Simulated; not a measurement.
# Cs2SbAgCl6, PBE: a self-consistent calculation at fixed positions

Program: an electronic-structure code (development build), plane waves with its own PAW datasets. The cell is a slab in vacuum. It was generated, and needn't be a real material.

## Input

Lengths are in Å, energies in eV and positions fractional. Keys for the starting density, mixing and convergence are left out.

```yaml
crystal:
  lattice:
    - [7.474303, 0.0, 0.0]
    - [3.82608, -6.238052, 0.0]
    - [0.0, 0.0, 22.55202715]
  atoms:
    - { symbol: Cs, position: [0.518394, 0.580421, 0.58986433] }
    - { symbol: Cs, position: [0.863262, 0.881283, 0.46383812] }
    - { symbol: Sb, position: [0.177667, 0.258553, 0.52207785] }
    - { symbol: Ag, position: [0.547775, 0.545102, 0.39616531] }
    - { symbol: Cl, position: [0.508486, 0.122753, 0.59122645] }
    - { symbol: Cl, position: [0.000817, 0.591895, 0.6038347] }
    - { symbol: Cl, position: [0.868397, 0.38212, 0.46526082] }
    - { symbol: Cl, position: [0.351138, 0.886564, 0.45174012] }
    - { symbol: Cl, position: [0.3893, 0.407338, 0.45707371] }
    - { symbol: Cl, position: [0.980955, 0.105925, 0.58720878] }
kpoints:
  mp_grid: { grid: [3, 3, 1], shift: [0.0, 0.5, 0.0] }
magnetization:
  spin_polarized: false
scf:
  occupations: { method: fermi_dirac }
hamiltonian:
  pseudopotentials: { kind: paw }
  xc: pbe
basis:
  ecutwfc: 420
```

## Result

- Free energy: -31904.3214 eV per cell, -3190.4321 eV per atom (its zero depends on the PAW datasets)
- Energy extrapolated to zero smearing: -31904.3211 eV per cell
- Valence electrons: 94
- k-points at the start of the run: 5
- Spin: not polarised

Electrons near each atom are the smooth valence density's integral over a sphere (radii in Å: Cs 1.40, Sb 1.40, Ag 1.40, Cl 1.28). The spheres may overlap, only waves up to 11 Å⁻¹ are summed, and the values aren't ionic charges.

| Atom | Electrons |
|---|---|
| Cs 1 | 6.68 |
| Cs 2 | 6.68 |
| Sb 3 | 12.84 |
| Ag 4 | 18.00 |
| Cl 5 | 6.18 |
| Cl 6 | 6.13 |
| Cl 7 | 6.31 |
| Cl 8 | 6.22 |
| Cl 9 | 6.27 |
| Cl 10 | 6.16 |

Long-wave Fourier components of the smooth valence density, as its integral over the cell times exp(-iG·r), in electrons:

| h k l | d, Å | Re | Im |
|---|---|---|---|
| 0 0 1 | 22.552 | -82.9 | -0.33 |
| 0 0 2 | 11.276 | 54.3 | 1.37 |
| 0 0 3 | 7.517 | -19.8 | -3.18 |
| 1 1 0 | 6.452 | 5.81 | -13.2 |
| 1 0 0 | 6.371 | -11.1 | -4.01 |
| 0 1 0 | 6.238 | -18.7 | -8.38 |
| 1 1 1 | 6.203 | -8.90 | 0.94 |
| 1 1 -1 | 6.203 | 2.81 | 22.0 |
| 1 0 1 | 6.131 | 11.0 | 16.1 |
| 1 0 -1 | 6.131 | 4.58 | -6.11 |
| 0 1 1 | 6.012 | 20.3 | 17.4 |
| 0 1 -1 | 6.012 | 9.25 | 0.87 |
| 0 0 4 | 5.638 | -7.87 | 5.10 |
| 1 1 2 | 5.600 | 4.77 | 9.81 |

This state isn't known to be the ground state.
